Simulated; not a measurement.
# B4Ru6Sm2, r2SCAN: a self-consistent calculation at fixed positions

Program: an electronic-structure code (development build), plane waves with its own PAW datasets. The cell matches entry 1510820 of the Crystallography Open Database, at 1.002 times its volume per atom.

## Input

Lengths are in Å, energies in eV and positions fractional. Keys for the starting density, mixing and convergence are left out.

```yaml
crystal:
  lattice:
    - [5.54025746, 0.0, 2.99930484]
    - [-2.77012873, 4.79800707, 0.0]
    - [5.54025746, 0.0, -2.99930484]
  atoms:
    - { symbol: B, position: [0.16665, 0.6667, 0.16665], spin: 0.0 }
    - { symbol: B, position: [0.66665, 0.6667, 0.66665], spin: 0.0 }
    - { symbol: B, position: [0.3333, 0.3333, 0.3333], spin: 0.0 }
    - { symbol: B, position: [0.8333, 0.3333, 0.8333], spin: 0.0 }
    - { symbol: Ru, position: [0.0, 0.0, 0.5], spin: 2.0 }
    - { symbol: Ru, position: [0.5, 0.0, 0.0], spin: 2.0 }
    - { symbol: Ru, position: [0.0, 0.5, 0.5], spin: 2.0 }
    - { symbol: Ru, position: [0.5, 0.5, 0.0], spin: 2.0 }
    - { symbol: Ru, position: [0.25, 0.5, 0.75], spin: 2.0 }
    - { symbol: Ru, position: [0.75, 0.5, 0.25], spin: 2.0 }
    - { symbol: Sm, position: [0.0, 0.0, 0.0], spin: 5.0 }
    - { symbol: Sm, position: [0.5, 0.0, 0.5], spin: 5.0 }
kpoints:
  mp_grid: { grid: [4, 4, 4], shift: [0.0, 0.0, 0.0] }
magnetization:
  spin_polarized: true
scf:
  occupations: { method: fermi_dirac, width: 0.012 }
hamiltonian:
  pseudopotentials: { kind: paw }
  xc: r2scan
basis:
  ecutwfc: 500
```

## Result

- Free energy: -52491.7570 eV per cell, -4374.3131 eV per atom (its zero depends on the PAW datasets)
- Energy extrapolated to zero smearing: -52491.7545 eV per cell
- Valence electrons: 140
- k-points at the start of the run: 36 (the crystal's symmetry wasn't imposed)
- Spin: collinear
- Total spin moment of the cell: about 9.4 μB

Electrons near each atom are the smooth valence density's integral over a sphere (radii in Å: B 1.15, Ru 1.40, Sm 1.40). The spheres may overlap, only waves up to 11 Å⁻¹ are summed, and the values aren't ionic charges. The spin moments are the program's own, from other spheres that don't overlap.

| Atom | Electrons | Spin moment, μB |
|---|---|---|
| B 1 | 3.16 | 0.01 |
| B 2 | 3.16 | 0.01 |
| B 3 | 3.16 | 0.01 |
| B 4 | 3.16 | 0.01 |
| Ru 5 | 15.52 | -0.25 |
| Ru 6 | 15.52 | -0.24 |
| Ru 7 | 15.52 | -0.24 |
| Ru 8 | 15.52 | -0.25 |
| Ru 9 | 15.52 | -0.31 |
| Ru 10 | 15.52 | -0.31 |
| Sm 11 | 13.83 | 5.41 |
| Sm 12 | 13.83 | 5.41 |

Long-wave Fourier components of the smooth valence density, as its integral over the cell times exp(-iG·r), in electrons:

| h k l | d, Å | Re | Im |
|---|---|---|---|
| 0 1 0 | 4.798 | -6.07 | 0.00 |
| 1 0 1 | 4.798 | -6.08 | 0.00 |
| 1 -1 1 | 4.798 | -6.07 | 0.00 |
| 1 0 -1 | 2.999 | -35.0 | 0.00 |
| 1 1 1 | 2.770 | 2.54 | 0.00 |
| 1 -2 1 | 2.770 | 2.50 | 0.00 |
| 2 -1 2 | 2.770 | 2.54 | 0.00 |
| 1 1 -1 | 2.543 | 28.7 | 0.00 |
| 1 -1 -1 | 2.543 | 28.7 | 0.00 |
| 0 0 2 | 2.543 | 28.7 | 0.00 |
| 0 1 -2 | 2.543 | 28.7 | 0.00 |
| 2 0 0 | 2.543 | 28.7 | 0.00 |
| 2 -1 0 | 2.543 | 28.7 | 0.00 |
| 0 2 0 | 2.399 | 56.8 | 0.00 |

This state isn't known to be the ground state. An open f shell has many self-consistent states, and a run often ends in a higher one.
